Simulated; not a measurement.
# Se2CsRu2, PBE: a self-consistent calculation at fixed positions

Program: an electronic-structure code (development build), plane waves with its own PAW datasets. The cell is a known structure type with other elements put in, then strained and with its atoms displaced. It was generated, and needn't be a real material.

## Input

Lengths are in Å, energies in eV and positions fractional. Keys for the starting density, mixing and convergence are left out.

```yaml
crystal:
  lattice:
    - [-0.008392, 3.994482, 0.01801]
    - [3.991074, -0.008392, 0.006191]
    - [1.980683, 1.962038, -6.879106]
  atoms:
    - { symbol: Se, position: [0.389972, 0.357588, 0.29011] }
    - { symbol: Se, position: [0.563721, 0.656085, 0.706754] }
    - { symbol: Cs, position: [0.01383, 0.96124, 0.026327] }
    - { symbol: Ru, position: [0.685403, 0.242261, 0.498831] }
    - { symbol: Ru, position: [0.161875, 0.768156, 0.516225] }
kpoints:
  mp_grid: { grid: [5, 5, 3], shift: [0.5, 0.0, 0.5] }
magnetization:
  spin_polarized: false
scf:
  occupations: { method: fermi_dirac, width: 0.0273 }
  lower_state_search: "off"
hamiltonian:
  pseudopotentials: { kind: paw }
  xc: pbe
basis:
  ecutwfc: 420
```

## Result

- Free energy: -28367.0681 eV per cell, -5673.4136 eV per atom (its zero depends on the PAW datasets)
- Energy extrapolated to zero smearing: -28367.0665 eV per cell
- Valence electrons: 73
- k-points at the start of the run: 38
- Spin: not polarised

Electrons near each atom are the smooth valence density's integral over a sphere (radii in Å: Se 1.40, Cs 1.40, Ru 1.40). The spheres may overlap, only waves up to 11 Å⁻¹ are summed, and the values aren't ionic charges.

| Atom | Electrons |
|---|---|
| Se 1 | 15.51 |
| Se 2 | 15.45 |
| Cs 3 | 6.74 |
| Ru 4 | 15.52 |
| Ru 5 | 15.34 |

Long-wave Fourier components of the smooth valence density, as its integral over the cell times exp(-iG·r), in electrons:

| h k l | d, Å | Re | Im |
|---|---|---|---|
| 0 0 1 | 6.891 | -29.5 | 0.12 |
| 1 0 0 | 3.846 | -15.0 | -2.72 |
| 0 1 0 | 3.837 | -8.46 | 1.63 |
| 0 1 1 | 3.830 | -14.3 | 1.13 |
| 1 0 1 | 3.827 | -2.94 | -2.37 |
| 0 0 2 | 3.446 | 4.51 | -3.64 |
| 1 0 -1 | 3.028 | 16.4 | 1.10 |
| 0 1 -1 | 3.018 | 22.5 | 0.12 |
| 0 1 2 | 3.008 | 26.5 | -1.20 |
| 1 0 2 | 3.001 | 23.4 | 2.11 |
| 1 -1 0 | 2.829 | 5.74 | -6.12 |
| 1 1 1 | 2.817 | 5.35 | -4.94 |
| 1 -1 -1 | 2.621 | 18.7 | 8.88 |
| 1 1 0 | 2.616 | 19.0 | 7.80 |

This state isn't known to be the ground state.
